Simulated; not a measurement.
# Te2Sm2, r2SCAN: a self-consistent calculation at fixed positions

Program: an electronic-structure code (development build), plane waves with its own PAW datasets. The cell matches entry 1541234 of the Crystallography Open Database, at 0.990 times its volume per atom.

## Input

Lengths are in Å, energies in eV and positions fractional. Keys for the starting density, mixing and convergence are left out.

```yaml
crystal:
  lattice:
    - [3.27910495, 6.5582099, 3.27910495]
    - [3.27910495, 0.0, 3.27910495]
    - [-3.27910495, 0.0, 3.27910495]
  atoms:
    - { symbol: Te, position: [0.0, 0.5, 0.5] }
    - { symbol: Te, position: [0.5, 0.5, 0.0] }
    - { symbol: Sm, position: [0.0, 0.0, 0.0] }
    - { symbol: Sm, position: [0.5, 0.0, 0.5] }
kpoints:
  mp_grid: { grid: [3, 5, 4], shift: [0.5, 0.5, 0.5] }
magnetization:
  spin_polarized: true
scf:
  occupations: { method: fermi_dirac, width: 0.118 }
hamiltonian:
  pseudopotentials: { kind: paw }
  xc: r2scan
basis:
  ecutwfc: 500
```

## Result

- Free energy: -30513.9622 eV per cell, -7628.4906 eV per atom (its zero depends on the PAW datasets)
- Energy extrapolated to zero smearing: -30513.8813 eV per cell
- Valence electrons: 64
- k-points at the start of the run: 16
- Spin: collinear
- Total spin moment of the cell: about 11.9 μB

Electrons near each atom are the smooth valence density's integral over a sphere (radii in Å: Te 1.40, Sm 1.40). The spheres may overlap, only waves up to 11 Å⁻¹ are summed, and the values aren't ionic charges. The spin moments are the program's own, from other spheres that don't overlap.

| Atom | Electrons | Spin moment, μB |
|---|---|---|
| Te 1 | 14.25 | -0.07 |
| Te 2 | 14.25 | -0.07 |
| Sm 3 | 13.72 | 5.81 |
| Sm 4 | 13.72 | 5.81 |

Long-wave Fourier components of the smooth valence density, as its integral over the cell times exp(-iG·r), in electrons:

| h k l | d, Å | Re | Im |
|---|---|---|---|
| 0 1 0 | 3.786 | -1.47 | 0.00 |
| 1 0 1 | 3.786 | -1.47 | 0.00 |
| 1 0 -1 | 3.786 | -1.47 | 0.00 |
| 2 1 0 | 3.786 | -1.47 | 0.00 |
| 1 1 1 | 3.279 | 39.3 | 0.00 |
| 1 1 -1 | 3.279 | 39.3 | 0.00 |
| 2 0 0 | 3.279 | 39.3 | 0.00 |
| 0 0 2 | 2.319 | 27.5 | 0.00 |
| 1 -1 1 | 2.319 | 27.5 | 0.00 |
| 1 -1 -1 | 2.319 | 27.5 | 0.00 |
| 2 2 0 | 2.319 | 27.5 | 0.00 |
| 3 1 1 | 2.319 | 27.5 | 0.00 |
| 3 1 -1 | 2.319 | 27.5 | 0.00 |
| 0 1 2 | 1.977 | -1.25 | 0.00 |

This state isn't known to be the ground state. An open f shell has many self-consistent states, and a run often ends in a higher one.
